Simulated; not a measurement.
# PdRhS4, PBE with spin-orbit coupling: a self-consistent calculation at fixed positions

Program: an electronic-structure code (development build), plane waves with its own PAW datasets. The cell is a crystal's, with a point defect. It was generated, and needn't be a real material.

## Input

Lengths are in Å, energies in eV and positions fractional. Keys for the starting density, mixing and convergence are left out.

```yaml
crystal:
  lattice:
    - [-3.154441, 6.199934, 3.178654]
    - [3.139761, -0.007482, 3.178937]
    - [3.139316, 3.095923, -0.007037]
  atoms:
    - { symbol: Pd, position: [0.002034, 0.991864, 0.01307], spin: 1, spin_axis: [0.71201, 0.70217, -0.0016] }
    - { symbol: Rh, position: [0.497652, 0.494133, 0.020662], spin: 1, spin_axis: [0.71201, 0.70217, -0.0016] }
    - { symbol: S, position: [0.115808, 0.360699, 0.261089] }
    - { symbol: S, position: [0.623042, 0.874556, 0.253089] }
    - { symbol: S, position: [0.378438, 0.13357, 0.770843] }
    - { symbol: S, position: [0.895395, 0.662691, 0.760865] }
kpoints:
  mp_grid: { grid: [3, 5, 5], shift: [0.0, 0.0, 0.0] }
magnetization:
  noncollinear: true
  spin_orbit: true
scf:
  occupations: { method: fermi_dirac }
hamiltonian:
  pseudopotentials: { kind: paw_fr }
  xc: pbe
total_charge: -1
basis:
  ecutwfc: 420
```

## Result

- Free energy: -16977.8990 eV per cell, -2829.6498 eV per atom (its zero depends on the PAW datasets)
- Energy extrapolated to zero smearing: -16977.8042 eV per cell
- Valence electrons: 60
- k-points at the start of the run: 75
- Spin: spinor wavefunctions, with every site's spin moment under 0.01 μB

Electrons near each atom are the smooth valence density's integral over a sphere (radii in Å: Pd 1.40, Rh 1.40, S 1.32). The spheres may overlap, only waves up to 11 Å⁻¹ are summed, and the values aren't ionic charges.

| Atom | Electrons |
|---|---|
| Pd 1 | 17.15 |
| Rh 2 | 15.91 |
| S 3 | 5.12 |
| S 4 | 5.11 |
| S 5 | 5.12 |
| S 6 | 5.13 |

Long-wave Fourier components of the smooth valence density, as its integral over the cell times exp(-iG·r), in electrons:

| h k l | d, Å | Re | Im |
|---|---|---|---|
| 1 0 0 | 7.260 | 1.52 | -0.68 |
| 0 1 0 | 3.825 | 1.72 | 0.42 |
| 0 1 1 | 3.785 | 0.72 | 1.01 |
| 1 0 1 | 3.752 | 1.12 | 0.27 |
| 1 -1 0 | 3.630 | 25.9 | -1.09 |
| 2 0 0 | 3.630 | 26.8 | -0.07 |
| 0 0 1 | 3.630 | 25.6 | -2.68 |
| 1 1 1 | 3.619 | 23.0 | -1.17 |
| 1 1 0 | 3.182 | 12.2 | 1.82 |
| 1 -1 -1 | 3.143 | 12.0 | 0.28 |
| 2 0 1 | 3.100 | 12.1 | -1.17 |
| 1 0 -1 | 2.902 | 0.58 | -0.87 |
| 2 1 1 | 2.877 | 0.01 | -0.10 |
| 2 -1 0 | 2.871 | 0.83 | -0.83 |

This state isn't known to be the ground state.
